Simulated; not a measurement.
# GeTl2I6, r2SCAN: a self-consistent calculation at fixed positions

Program: an electronic-structure code (development build), plane waves with its own PAW datasets. The cell is a known structure type with other elements put in, at an estimated volume. It was generated, and needn't be a real material.

## Input

Lengths are in Å, energies in eV and positions fractional. Keys for the starting density, mixing and convergence are left out.

```yaml
crystal:
  lattice:
    - [0.0, 5.620952, 5.620952]
    - [5.620952, 0.0, 5.620952]
    - [5.620952, 5.620952, 0.0]
  atoms:
    - { symbol: Ge, position: [0.0, 0.0, 0.0] }
    - { symbol: Tl, position: [0.25, 0.25, 0.25] }
    - { symbol: Tl, position: [0.75, 0.75, 0.75] }
    - { symbol: I, position: [0.76, 0.24, 0.24] }
    - { symbol: I, position: [0.24, 0.76, 0.24] }
    - { symbol: I, position: [0.24, 0.76, 0.76] }
    - { symbol: I, position: [0.76, 0.24, 0.76] }
    - { symbol: I, position: [0.24, 0.24, 0.76] }
    - { symbol: I, position: [0.76, 0.76, 0.24] }
kpoints:
  mp_grid: { grid: [3, 3, 3], shift: [0.0, 0.0, 0.0] }
magnetization:
  spin_polarized: false
scf:
  occupations: { method: fermi_dirac }
  lower_state_search: "off"
hamiltonian:
  pseudopotentials: { kind: paw }
  xc: r2scan
basis:
  ecutwfc: 500
```

## Result

- Free energy: -72391.7221 eV per cell, -8043.5247 eV per atom (its zero depends on the PAW datasets)
- Energy extrapolated to zero smearing: -72391.7038 eV per cell
- Valence electrons: 142
- k-points at the start of the run: 4
- Spin: not polarised

Electrons near each atom are the smooth valence density's integral over a sphere (radii in Å: Ge 1.40, Tl 1.40, I 1.40). The spheres may overlap, only waves up to 11 Å⁻¹ are summed, and the values aren't ionic charges.

| Atom | Electrons |
|---|---|
| Ge 1 | 12.83 |
| Tl 2 | 11.08 |
| Tl 3 | 11.08 |
| I 4 | 15.10 |
| I 5 | 15.10 |
| I 6 | 15.10 |
| I 7 | 15.10 |
| I 8 | 15.10 |
| I 9 | 15.10 |

Long-wave Fourier components of the smooth valence density, as its integral over the cell times exp(-iG·r), in electrons:

| h k l | d, Å | Re | Im |
|---|---|---|---|
| 0 1 0 | 6.490 | 18.2 | 0.00 |
| 1 0 0 | 6.490 | 18.2 | 0.00 |
| 1 1 1 | 6.490 | 18.2 | 0.00 |
| 0 0 1 | 6.490 | 18.2 | 0.00 |
| 0 1 1 | 5.621 | 20.2 | 0.00 |
| 1 0 1 | 5.621 | 20.2 | 0.00 |
| 1 1 0 | 5.621 | 20.2 | 0.00 |
| 1 1 2 | 3.975 | 3.83 | 0.00 |
| 1 -1 0 | 3.975 | 3.83 | 0.00 |
| 0 1 -1 | 3.975 | 3.83 | 0.00 |
| 1 0 -1 | 3.975 | 3.83 | 0.00 |
| 1 2 1 | 3.975 | 3.83 | 0.00 |
| 2 1 1 | 3.975 | 3.83 | 0.00 |
| 0 2 1 | 3.390 | 8.81 | 0.00 |

This state isn't known to be the ground state.
